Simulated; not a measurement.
# Li4Ca2, a composed functional: a self-consistent calculation at fixed positions

Program: an electronic-structure code (development build), plane waves with its own PAW datasets. The cell matches entry 1536964 of the Crystallography Open Database, at 1.001 times its volume per atom.

## Input

Lengths are in Å, energies in eV and positions fractional. Keys for the starting density, mixing and convergence are left out.

```yaml
crystal:
  lattice:
    - [0.0, 4.429841, 4.429841]
    - [4.429841, 0.0, 4.429841]
    - [4.429841, 4.429841, 0.0]
  atoms:
    - { symbol: Li, position: [0.625, 0.625, 0.625] }
    - { symbol: Li, position: [0.125, 0.625, 0.625] }
    - { symbol: Li, position: [0.625, 0.625, 0.125] }
    - { symbol: Li, position: [0.625, 0.125, 0.625] }
    - { symbol: Ca, position: [0.0, 0.0, 0.0] }
    - { symbol: Ca, position: [0.25, 0.25, 0.25] }
kpoints:
  mp_grid: { grid: [2, 2, 2], shift: [0, 0, 0] }
magnetization:
  spin_polarized: false
scf:
  occupations: { method: fermi_dirac }
hamiltonian:
  pseudopotentials: { kind: paw }
  xc:
    exchange: pbe
    correlation: pbe
    exx: { coeff: 0.15, omega: 0.268 }
basis:
  ecutwfc: 420
```

## Result

The hybrid ran on the mesh above. Its free energy and density were then corrected to a 4×4×4 mesh, by adding the change that a PBE run showed between the two meshes.

- Free energy: -4453.5547 eV per cell, -742.2591 eV per atom (its zero depends on the PAW datasets)
- Valence electrons: 32
- k-points at the start of the run: 3
- Spin: not polarised

Electrons near each atom are the smooth valence density's integral over a sphere (radii in Å: Li 1.40, Ca 1.40). The spheres may overlap, only waves up to 11 Å⁻¹ are summed, and the values aren't ionic charges.

| Atom | Electrons |
|---|---|
| Li 1 | 2.47 |
| Li 2 | 2.47 |
| Li 3 | 2.47 |
| Li 4 | 2.47 |
| Ca 5 | 8.29 |
| Ca 6 | 8.29 |

Long-wave Fourier components of the smooth valence density, as its integral over the cell times exp(-iG·r), in electrons:

| h k l | d, Å | Re | Im |
|---|---|---|---|
| 0 0 1 | 5.115 | 4.30 | -4.30 |
| 0 1 0 | 5.115 | 4.30 | -4.30 |
| 1 0 0 | 5.115 | 4.30 | -4.30 |
| 1 1 1 | 5.115 | 4.30 | 4.30 |
| 0 1 -1 | 3.132 | 11.4 | 0.00 |
| 1 0 -1 | 3.132 | 11.4 | 0.00 |
| 1 1 2 | 3.132 | 11.4 | 0.00 |
| 1 2 1 | 3.132 | 11.4 | 0.00 |
| 1 -1 0 | 3.132 | 11.4 | 0.00 |
| 2 1 1 | 3.132 | 11.4 | 0.00 |
| 0 1 2 | 2.671 | 7.44 | 7.44 |
| 0 2 1 | 2.671 | 7.44 | 7.44 |
| 1 0 2 | 2.671 | 7.44 | 7.44 |
| 1 2 2 | 2.671 | 7.44 | -7.44 |

This state isn't known to be the ground state.
